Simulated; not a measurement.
# N2H12B2, PBE: a self-consistent calculation at fixed positions

Program: an electronic-structure code (development build), plane waves with its own PAW datasets. The cell is strained, with displaced atoms. It was generated, and needn't be a real material.

## Input

Lengths are in Å, energies in eV and positions fractional. Keys for the starting density, mixing and convergence are left out.

```yaml
crystal:
  lattice:
    - [5.168434, 0.000637, 0.042585]
    - [0.000577, 4.830299, -0.024137]
    - [0.039356, -0.024626, 4.820177]
  atoms:
    - { symbol: "N", position: [0.009752, 0.275699, 0.3156] }
    - { symbol: "N", position: [0.508127, 0.758196, 0.791913] }
    - { symbol: H, position: [0.981927, 0.452859, 0.313034] }
    - { symbol: H, position: [0.49926, 0.544077, 0.846106] }
    - { symbol: H, position: [0.143983, 0.159561, 0.4008] }
    - { symbol: H, position: [0.35172, 0.823192, 0.907935] }
    - { symbol: H, position: [0.885297, 0.134825, 0.407157] }
    - { symbol: H, position: [0.612566, 0.853924, 0.885101] }
    - { symbol: B, position: [0.986021, 0.187926, 0.97884] }
    - { symbol: B, position: [0.508314, 0.805916, 0.48806] }
    - { symbol: H, position: [0.968375, 0.930279, 0.939978] }
    - { symbol: H, position: [0.505575, 0.026255, 0.414177] }
    - { symbol: H, position: [0.199548, 0.253845, 0.884971] }
    - { symbol: H, position: [0.301863, 0.753014, 0.399099] }
    - { symbol: H, position: [0.786104, 0.254582, 0.898233] }
    - { symbol: H, position: [0.69514, 0.773911, 0.408899] }
kpoints:
  mp_grid: { grid: [4, 4, 4], shift: [0.5, 0.0, 0.5] }
magnetization:
  spin_polarized: false
scf:
  occupations: { method: methfessel_paxton, width: 0.086 }
  lower_state_search: "off"
hamiltonian:
  pseudopotentials: { kind: paw }
  xc: pbe
basis:
  ecutwfc: 420
```

## Result

- Free energy: -1270.2362 eV per cell, -79.3898 eV per atom (its zero depends on the PAW datasets)
- Energy extrapolated to zero smearing: -1270.2362 eV per cell
- Valence electrons: 28
- k-points at the start of the run: 32
- Spin: not polarised

Electrons near each atom are the smooth valence density's integral over a sphere (radii in Å: N 1.02, H 0.66, B 1.15). The spheres may overlap, only waves up to 11 Å⁻¹ are summed, and the values aren't ionic charges.

| Atom | Electrons |
|---|---|
| N 1 | 5.71 |
| N 2 | 5.80 |
| H 3 | 1.27 |
| H 4 | 0.85 |
| H 5 | 1.00 |
| H 6 | 0.95 |
| H 7 | 0.93 |
| H 8 | 1.37 |
| B 9 | 3.55 |
| B 10 | 4.28 |
| H 11 | 0.76 |
| H 12 | 0.86 |
| H 13 | 0.78 |
| H 14 | 0.81 |
| H 15 | 0.83 |
| H 16 | 0.93 |

Long-wave Fourier components of the smooth valence density, as its integral over the cell times exp(-iG·r), in electrons:

| h k l | d, Å | Re | Im |
|---|---|---|---|
| 1 0 0 | 5.168 | -0.18 | 0.37 |
| 0 1 0 | 4.830 | 3.17 | 0.37 |
| 0 0 1 | 4.819 | -0.61 | 0.28 |
| 1 0 1 | 3.554 | 0.82 | -7.23 |
| 1 1 0 | 3.529 | -1.23 | -12.8 |
| 1 -1 0 | 3.528 | -0.49 | 13.5 |
| 1 0 -1 | 3.496 | 1.66 | 7.71 |
| 0 1 -1 | 3.429 | 6.51 | -1.51 |
| 0 1 1 | 3.394 | -6.37 | -0.28 |
| 1 -1 1 | 2.872 | 1.59 | 0.60 |
| 1 1 1 | 2.853 | 2.78 | 2.13 |
| 1 1 -1 | 2.842 | 2.42 | -0.61 |
| 1 -1 -1 | 2.822 | 2.06 | -1.98 |
| 2 0 0 | 2.584 | 8.12 | -0.45 |

This state isn't known to be the ground state.
